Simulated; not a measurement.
# Cl2, PBE: a self-consistent calculation at fixed positions

Program: an electronic-structure code (development build), plane waves with its own PAW datasets. The system is an isolated atom, molecule or cluster in a periodic box.

## Input

Lengths are in Å, energies in eV and positions fractional. Keys for the starting density, mixing and convergence are left out.

```yaml
crystal:
  lattice:
    - [9.399458, 0.0, 0.0]
    - [0.0, 7.549643, 0.0]
    - [0.0, 0.0, 9.856952]
  atoms:
    - { symbol: Cl, position: [0.702584, 0.775959, 0.968936] }
    - { symbol: Cl, position: [0.519211, 0.914343, 0.092377] }
kpoints:
  mp_grid: { grid: [1, 1, 1], shift: [0.0, 0.0, 0.0] }
magnetization:
  spin_polarized: false
scf:
  occupations: { method: fermi_dirac }
  lower_state_search: "off"
hamiltonian:
  pseudopotentials: { kind: paw }
  xc: pbe
basis:
  ecutwfc: 420
```

## Result

- Free energy: -2158.2004 eV per cell, -1079.1002 eV per atom (its zero depends on the PAW datasets)
- Energy extrapolated to zero smearing: -2158.1976 eV per cell
- Valence electrons: 14
- k-points at the start of the run: 1
- Spin: not polarised

Electrons near each atom are the smooth valence density's integral over a sphere (radii in Å: Cl 1.28). The spheres may overlap, only waves up to 11 Å⁻¹ are summed, and the values aren't ionic charges.

| Atom | Electrons |
|---|---|
| Cl 1 | 5.92 |
| Cl 2 | 5.92 |

Long-wave Fourier components of the smooth valence density, as its integral over the cell times exp(-iG·r), in electrons:

| h k l | d, Å | Re | Im |
|---|---|---|---|
| 0 0 1 | 9.857 | 11.9 | -2.32 |
| 1 0 0 | 9.399 | -8.37 | 7.01 |
| 0 1 0 | 7.550 | 6.35 | 9.32 |
| 1 0 1 | 6.802 | -7.45 | 9.18 |
| 1 0 -1 | 6.802 | -6.15 | 3.39 |
| 0 1 1 | 5.994 | 5.67 | 5.61 |
| 0 1 -1 | 5.994 | 4.54 | 10.6 |
| 1 1 0 | 5.886 | -10.9 | -3.09 |
| 1 -1 0 | 5.886 | 0.62 | 6.21 |
| 1 1 1 | 5.054 | -10.3 | -0.86 |
| 1 1 -1 | 5.054 | -8.26 | -4.18 |
| 1 -1 1 | 5.054 | 2.51 | 8.37 |
| 1 -1 -1 | 5.054 | -0.18 | 1.94 |
| 0 0 2 | 4.928 | 7.06 | -2.86 |

This state isn't known to be the ground state.
